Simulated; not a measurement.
# HSiGaCa, PBE: a self-consistent calculation at fixed positions

Program: an electronic-structure code (development build), plane waves with its own PAW datasets. The cell is strained, with displaced atoms. It was generated, and needn't be a real material.

## Input

Lengths are in Å, energies in eV and positions fractional. Keys for the starting density, mixing and convergence are left out.

```yaml
crystal:
  lattice:
    - [4.239529, -0.035896, -0.152387]
    - [-2.150851, 3.748362, 0.155033]
    - [-0.177407, 0.105983, 4.682441]
  atoms:
    - { symbol: H, position: [0.695991, 0.354973, 0.948615] }
    - { symbol: Si, position: [0.294386, 0.639185, 0.444863] }
    - { symbol: Ga, position: [0.641438, 0.326877, 0.525091] }
    - { symbol: Ca, position: [0.995768, 0.022637, 0.972423] }
kpoints:
  mp_grid: { grid: [5, 5, 4], shift: [0.0, 0.5, 0.5] }
magnetization:
  spin_polarized: false
scf:
  occupations: { method: fermi_dirac }
  lower_state_search: "off"
hamiltonian:
  pseudopotentials: { kind: paw }
  xc: pbe
basis:
  ecutwfc: 420
```

## Result

- Free energy: -6252.7244 eV per cell, -1563.1811 eV per atom (its zero depends on the PAW datasets)
- Energy extrapolated to zero smearing: -6252.7208 eV per cell
- Valence electrons: 28
- k-points at the start of the run: 50
- Spin: not polarised

Electrons near each atom are the smooth valence density's integral over a sphere (radii in Å: H 0.66, Si 1.40, Ga 1.40, Ca 1.40). The spheres may overlap, only waves up to 11 Å⁻¹ are summed, and the values aren't ionic charges.

| Atom | Electrons |
|---|---|
| H 1 | 0.62 |
| Si 2 | 3.28 |
| Ga 3 | 12.11 |
| Ca 4 | 8.38 |

Long-wave Fourier components of the smooth valence density, as its integral over the cell times exp(-iG·r), in electrons:

| h k l | d, Å | Re | Im |
|---|---|---|---|
| 0 0 1 | 4.670 | -4.84 | 2.46 |
| 0 1 0 | 3.727 | 0.09 | -9.11 |
| 1 -1 0 | 3.702 | 0.94 | -7.31 |
| 1 0 0 | 3.657 | -0.63 | 6.98 |
| 1 -1 -1 | 3.030 | 7.58 | 7.27 |
| 0 1 1 | 2.976 | 11.7 | 6.22 |
| 1 0 -1 | 2.940 | 12.7 | -5.27 |
| 0 1 -1 | 2.854 | 7.60 | 5.47 |
| 1 0 1 | 2.822 | 9.05 | -5.13 |
| 1 -1 1 | 2.788 | 10.0 | 7.98 |
| 0 0 2 | 2.335 | 12.2 | -0.39 |
| 1 -2 0 | 2.156 | 11.7 | 1.81 |
| 1 1 0 | 2.129 | 11.6 | 0.88 |
| 2 -1 0 | 2.115 | 11.3 | 2.62 |

This state isn't known to be the ground state.
